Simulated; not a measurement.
# Sn8Ru2Li2, PBE: a self-consistent calculation at fixed positions

Program: an electronic-structure code (development build), plane waves with its own PAW datasets. The cell is strained, with displaced atoms. It was generated, and needn't be a real material.

## Input

Lengths are in Å, energies in eV and positions fractional. Keys for the starting density, mixing and convergence are left out.

```yaml
crystal:
  lattice:
    - [0.123142, 6.789682, -0.007072]
    - [6.941966, 0.123142, -0.101601]
    - [3.61819, 3.462373, -5.756263]
  atoms:
    - { symbol: Sn, position: [0.746009, 0.494356, 0.290057] }
    - { symbol: Sn, position: [0.501803, 0.056992, 0.2411] }
    - { symbol: Sn, position: [0.949649, 0.184573, 0.275066] }
    - { symbol: Sn, position: [0.193596, 0.707579, 0.306494] }
    - { symbol: Sn, position: [0.828074, 0.32074, 0.741035] }
    - { symbol: Sn, position: [0.932554, 0.735375, 0.803029] }
    - { symbol: Sn, position: [0.486481, 0.967066, 0.682617] }
    - { symbol: Sn, position: [0.285979, 0.406509, 0.756402] }
    - { symbol: Ru, position: [0.240939, 0.23137, 0.512648] }
    - { symbol: Ru, position: [0.7284, 0.809376, 0.464634] }
    - { symbol: Li, position: [0.998737, 0.010936, 0.988554] }
    - { symbol: Li, position: [0.492502, 0.520444, 0.97188] }
kpoints:
  mp_grid: { grid: [3, 3, 3], shift: [0.0, 0.0, 0.5] }
magnetization:
  spin_polarized: false
scf:
  occupations: { method: fermi_dirac }
  lower_state_search: "off"
hamiltonian:
  pseudopotentials: { kind: paw }
  xc: pbe
basis:
  ecutwfc: 420
```

## Result

- Free energy: -60359.2904 eV per cell, -5029.9409 eV per atom (its zero depends on the PAW datasets)
- Energy extrapolated to zero smearing: -60359.2159 eV per cell
- Valence electrons: 150
- k-points at the start of the run: 14
- Spin: not polarised

Electrons near each atom are the smooth valence density's integral over a sphere (radii in Å: Sn 1.40, Ru 1.40, Li 1.40). The spheres may overlap, only waves up to 11 Å⁻¹ are summed, and the values aren't ionic charges.

| Atom | Electrons |
|---|---|
| Sn 1 | 12.34 |
| Sn 2 | 12.29 |
| Sn 3 | 12.52 |
| Sn 4 | 12.18 |
| Sn 5 | 12.26 |
| Sn 6 | 12.18 |
| Sn 7 | 12.42 |
| Sn 8 | 12.21 |
| Ru 9 | 15.01 |
| Ru 10 | 15.32 |
| Li 11 | 2.92 |
| Li 12 | 2.74 |

Long-wave Fourier components of the smooth valence density, as its integral over the cell times exp(-iG·r), in electrons:

| h k l | d, Å | Re | Im |
|---|---|---|---|
| 0 1 1 | 6.005 | -4.67 | -5.96 |
| 0 1 0 | 5.849 | 3.23 | -7.72 |
| 1 0 1 | 5.835 | 11.7 | 1.35 |
| 1 0 0 | 5.828 | 4.02 | 7.06 |
| 0 0 1 | 5.700 | -31.7 | -1.82 |
| 1 1 1 | 4.940 | 11.5 | -9.56 |
| 1 -1 0 | 4.766 | -1.50 | 0.47 |
| 1 1 2 | 3.775 | -20.1 | 11.2 |
| 1 1 0 | 3.693 | -23.9 | -0.49 |
| 1 -1 -1 | 3.692 | -6.41 | -14.5 |
| 1 -1 1 | 3.622 | -10.6 | 1.52 |
| 0 2 1 | 3.468 | -13.3 | -9.41 |
| 2 0 1 | 3.393 | 6.40 | 8.34 |
| 0 1 2 | 3.375 | -5.05 | -3.80 |

This state isn't known to be the ground state.
